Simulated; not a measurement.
# SnMn3N, a composed functional: a self-consistent calculation at fixed positions

Program: an electronic-structure code (development build), plane waves with its own PAW datasets. The cell is strained, with displaced atoms. It was generated, and needn't be a real material.

## Input

Lengths are in Å, energies in eV and positions fractional. Keys for the starting density, mixing and convergence are left out.

```yaml
crystal:
  lattice:
    - [4.047052, 0.015173, -0.032632]
    - [0.015173, 4.093237, 0.012957]
    - [-0.032632, 0.012957, 3.994692]
  atoms:
    - { symbol: Sn, position: [0.048599, 0.023056, 0.006543] }
    - { symbol: Mn, position: [0.978397, 0.528894, 0.583755], spin: 4.5 }
    - { symbol: Mn, position: [0.519191, 0.005597, 0.462933], spin: 4.5 }
    - { symbol: Mn, position: [0.480634, 0.454631, 0.011956], spin: 4.5 }
    - { symbol: "N", position: [0.443299, 0.533782, 0.557062] }
kpoints:
  mp_grid: { grid: [5, 5, 5], shift: [0, 0, 0] }
magnetization:
  spin_polarized: true
scf:
  occupations: { method: gaussian, width: 0.0289 }
hamiltonian:
  pseudopotentials: { kind: paw }
  xc:
    exchange: pbe
    correlation: pbe
    exx: { coeff: 0.196, omega: 0.208 }
basis:
  ecutwfc: 420
```

## Result

- Free energy: -18105.2297 eV per cell, -3621.0459 eV per atom (its zero depends on the PAW datasets)
- Energy extrapolated to zero smearing: -18105.2295 eV per cell
- Valence electrons: 64
- k-points at the start of the run: 63
- Spin: collinear
- Total spin moment of the cell: about 3.6 μB

Electrons near each atom are the smooth valence density's integral over a sphere (radii in Å: Sn 1.40, Mn 1.40, N 1.02). The spheres may overlap, only waves up to 11 Å⁻¹ are summed, and the values aren't ionic charges. The spin moments are the program's own, from other spheres that don't overlap.

| Atom | Electrons | Spin moment, μB |
|---|---|---|
| Sn 1 | 12.62 | -0.04 |
| Mn 2 | 14.79 | -3.16 |
| Mn 3 | 14.61 | 3.34 |
| Mn 4 | 14.93 | 3.00 |
| N 5 | 5.10 | -0.04 |

Long-wave Fourier components of the smooth valence density, as its integral over the cell times exp(-iG·r), in electrons:

| h k l | d, Å | Re | Im |
|---|---|---|---|
| 0 1 0 | 4.093 | -5.28 | -2.29 |
| 1 0 0 | 4.047 | -6.05 | -2.85 |
| 0 0 1 | 3.994 | -3.73 | 3.35 |
| 1 1 0 | 2.889 | -0.48 | 3.16 |
| 0 1 1 | 2.868 | -1.69 | -14.0 |
| 1 -1 0 | 2.867 | 0.83 | -3.43 |
| 1 0 -1 | 2.866 | 1.67 | -11.6 |
| 0 1 -1 | 2.849 | 1.35 | 2.20 |
| 1 0 1 | 2.820 | 1.22 | 1.88 |
| 1 1 -1 | 2.349 | 27.0 | 0.94 |
| 1 -1 -1 | 2.347 | 27.5 | 0.05 |
| 1 1 1 | 2.333 | 27.1 | -3.55 |
| 1 -1 1 | 2.312 | 28.8 | -4.35 |
| 0 2 0 | 2.046 | 28.4 | -1.56 |

This state isn't known to be the ground state.
